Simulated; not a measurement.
# Nb2P2, r2SCAN: a self-consistent calculation at fixed positions

Program: an electronic-structure code (development build), plane waves with its own PAW datasets. The cell matches entry 9008973 of the Crystallography Open Database, at 1.016 times its volume per atom.

## Input

Lengths are in Å, energies in eV and positions fractional. Keys for the starting density, mixing and convergence are left out.

```yaml
crystal:
  lattice:
    - [-1.67109204, 1.67109204, 5.71940673]
    - [1.67109204, -1.67109204, 5.71940673]
    - [1.67109204, 1.67109204, -5.71940673]
  atoms:
    - { symbol: Nb, position: [0.0, 0.0, 0.0] }
    - { symbol: Nb, position: [0.75, 0.25, 0.5] }
    - { symbol: P, position: [0.5, 0.5, 0.0] }
    - { symbol: P, position: [0.25, 0.75, 0.5] }
kpoints:
  mp_grid: { grid: [6, 6, 7], shift: [0.5, 0.5, 0.5] }
magnetization:
  spin_polarized: false
scf:
  occupations: { method: fermi_dirac }
  lower_state_search: "off"
hamiltonian:
  pseudopotentials: { kind: paw }
  xc: r2scan
basis:
  ecutwfc: 500
```

## Result

- Free energy: -10646.7455 eV per cell, -2661.6864 eV per atom (its zero depends on the PAW datasets)
- Energy extrapolated to zero smearing: -10646.7124 eV per cell
- Valence electrons: 36
- k-points at the start of the run: 75
- Spin: not polarised

Electrons near each atom are the smooth valence density's integral over a sphere (radii in Å: Nb 1.40, P 1.39). The spheres may overlap, only waves up to 11 Å⁻¹ are summed, and the values aren't ionic charges.

| Atom | Electrons |
|---|---|
| Nb 1 | 11.69 |
| Nb 2 | 11.69 |
| P 3 | 5.15 |
| P 4 | 5.15 |

Long-wave Fourier components of the smooth valence density, as its integral over the cell times exp(-iG·r), in electrons:

| h k l | d, Å | Re | Im |
|---|---|---|---|
| 0 1 -1 | 3.208 | 5.26 | 5.26 |
| 0 1 0 | 3.208 | 5.26 | -5.26 |
| 1 0 0 | 3.208 | 5.26 | 5.26 |
| 1 0 -1 | 3.208 | 5.26 | -5.26 |
| 2 2 -2 | 2.860 | 16.1 | 0.00 |
| 1 2 -2 | 2.513 | 4.28 | -4.28 |
| 1 2 -1 | 2.513 | 4.28 | 4.28 |
| 2 1 -2 | 2.513 | 4.28 | 4.28 |
| 2 1 -1 | 2.513 | 4.28 | -4.28 |
| 0 2 -1 | 2.184 | 9.77 | 0.00 |
| 1 1 0 | 2.184 | 9.77 | 0.00 |
| 1 1 -2 | 2.184 | 9.77 | 0.00 |
| 2 0 -1 | 2.184 | 9.77 | 0.00 |
| 2 3 -3 | 1.888 | 3.08 | 3.08 |

This state isn't known to be the ground state.
